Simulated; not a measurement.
# Si2Pt2La, r2SCAN with spin-orbit coupling: a self-consistent calculation at fixed positions

Program: an electronic-structure code (development build), plane waves with its own PAW datasets. The cell matches entry 1538217 of the Crystallography Open Database, at 1.030 times its volume per atom.

## Input

Lengths are in Å, energies in eV and positions fractional. Keys for the starting density, mixing and convergence are left out.

```yaml
crystal:
  lattice:
    - [0.0, 4.330087, 0.0]
    - [4.330087, 0.0, 0.0]
    - [2.165043, 2.165043, -4.963374]
  atoms:
    - { symbol: Si, position: [0.375, 0.375, 0.25] }
    - { symbol: Si, position: [0.625, 0.625, 0.75] }
    - { symbol: Pt, position: [0.75, 0.25, 0.5] }
    - { symbol: Pt, position: [0.25, 0.75, 0.5] }
    - { symbol: La, position: [0.0, 0.0, 0.0] }
kpoints:
  mp_grid: { grid: [5, 5, 4], shift: [0.0, 0.0, 0.0] }
magnetization:
  noncollinear: true
  spin_orbit: true
scf:
  occupations: { method: methfessel_paxton, width: 0.0537 }
hamiltonian:
  pseudopotentials: { kind: paw_fr }
  xc: r2scan
basis:
  ecutwfc: 500
```

## Result

- Free energy: -32557.5769 eV per cell, -6511.5154 eV per atom (its zero depends on the PAW datasets)
- Energy extrapolated to zero smearing: -32557.5767 eV per cell
- Valence electrons: 55
- k-points at the start of the run: 33
- Spin: spinor wavefunctions, with every site's spin moment under 0.01 μB

Electrons near each atom are the smooth valence density's integral over a sphere (radii in Å: Si 1.40, Pt 1.40, La 1.40). The spheres may overlap, only waves up to 11 Å⁻¹ are summed, and the values aren't ionic charges.

| Atom | Electrons |
|---|---|
| Si 1 | 3.65 |
| Si 2 | 3.65 |
| Pt 3 | 17.18 |
| Pt 4 | 17.18 |
| La 5 | 8.19 |

Long-wave Fourier components of the smooth valence density, as its integral over the cell times exp(-iG·r), in electrons:

| h k l | d, Å | Re | Im |
|---|---|---|---|
| 0 0 1 | 4.963 | -22.3 | 0.00 |
| 0 1 0 | 3.969 | 3.14 | 0.00 |
| 0 1 1 | 3.969 | 3.14 | 0.00 |
| 1 0 0 | 3.969 | 3.14 | 0.00 |
| 1 0 1 | 3.969 | 3.14 | 0.00 |
| 1 1 1 | 3.062 | -15.9 | 0.00 |
| 1 -1 0 | 3.062 | -15.9 | 0.00 |
| 0 1 -1 | 2.629 | 3.96 | 0.00 |
| 1 0 -1 | 2.629 | 3.96 | 0.00 |
| 0 1 2 | 2.629 | 3.96 | 0.00 |
| 1 0 2 | 2.629 | 3.96 | 0.00 |
| 1 1 0 | 2.606 | 21.8 | 0.00 |
| 1 -1 1 | 2.606 | 21.8 | 0.00 |
| 1 -1 -1 | 2.606 | 21.8 | 0.00 |

This state isn't known to be the ground state.
